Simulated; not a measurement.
# Mg4Sb4Sr2, PBE: a self-consistent calculation at fixed positions

Program: an electronic-structure code (development build), plane waves with its own PAW datasets. The cell is a crystal's, with a point defect. It was generated, and needn't be a real material.

## Input

Lengths are in Å, energies in eV and positions fractional. Keys for the starting density, mixing and convergence are left out.

```yaml
crystal:
  lattice:
    - [7.101477, 4.182441, -0.026017]
    - [-2.337498, 4.131066, -0.019281]
    - [-0.005611, -0.04033, 7.875357]
  atoms:
    - { symbol: Mg, position: [0.165975, 0.486014, 0.621531] }
    - { symbol: Mg, position: [0.681077, 0.997022, 0.641119] }
    - { symbol: Mg, position: [0.33598, 0.015749, 0.372365] }
    - { symbol: Mg, position: [0.843262, 0.501193, 0.374804] }
    - { symbol: Sb, position: [0.165421, 0.496056, 0.247498] }
    - { symbol: Sb, position: [0.660557, 0.984675, 0.249774] }
    - { symbol: Sr, position: [0.331435, 0.005956, 0.753741] }
    - { symbol: Sb, position: [0.839189, 0.479426, 0.740428] }
    - { symbol: Sr, position: [0.997292, 0.021828, 0.991162] }
    - { symbol: Sb, position: [0.500065, 0.501976, 0.01307] }
kpoints:
  mp_grid: { grid: [3, 4, 3], shift: [0.5, 0.0, 0.0] }
magnetization:
  spin_polarized: false
scf:
  occupations: { method: fermi_dirac }
  lower_state_search: "off"
hamiltonian:
  pseudopotentials: { kind: paw }
  xc: pbe
basis:
  ecutwfc: 420
```

## Result

- Free energy: -40721.5148 eV per cell, -4072.1515 eV per atom (its zero depends on the PAW datasets)
- Energy extrapolated to zero smearing: -40721.3806 eV per cell
- Valence electrons: 120
- k-points at the start of the run: 19
- Spin: not polarised

Electrons near each atom are the smooth valence density's integral over a sphere (radii in Å: Mg 1.40, Sb 1.40, Sr 1.40). The spheres may overlap, only waves up to 11 Å⁻¹ are summed, and the values aren't ionic charges.

| Atom | Electrons |
|---|---|
| Mg 1 | 8.99 |
| Mg 2 | 8.90 |
| Mg 3 | 8.89 |
| Mg 4 | 8.87 |
| Sb 5 | 13.17 |
| Sb 6 | 13.11 |
| Sr 7 | 8.16 |
| Sb 8 | 13.21 |
| Sr 9 | 8.03 |
| Sb 10 | 12.91 |

Long-wave Fourier components of the smooth valence density, as its integral over the cell times exp(-iG·r), in electrons:

| h k l | d, Å | Re | Im |
|---|---|---|---|
| 1 0 0 | 8.240 | -1.25 | 4.21 |
| 0 0 1 | 7.875 | -3.81 | -5.40 |
| 1 0 -1 | 5.711 | -1.14 | -5.09 |
| 1 0 1 | 5.676 | -12.0 | 4.52 |
| 0 1 0 | 4.746 | -10.1 | -3.10 |
| 1 1 0 | 4.144 | -20.8 | 2.67 |
| 2 0 0 | 4.120 | -17.0 | -2.77 |
| 1 -1 0 | 4.082 | -17.5 | 7.32 |
| 0 1 -1 | 4.079 | -5.77 | 3.25 |
| 0 1 1 | 4.050 | -1.07 | -2.66 |
| 0 0 2 | 3.938 | -23.3 | -2.27 |
| 1 1 -1 | 3.682 | 14.9 | -4.95 |
| 2 0 -1 | 3.660 | 40.0 | -1.30 |
| 1 1 1 | 3.652 | 39.8 | 4.41 |

This state isn't known to be the ground state.
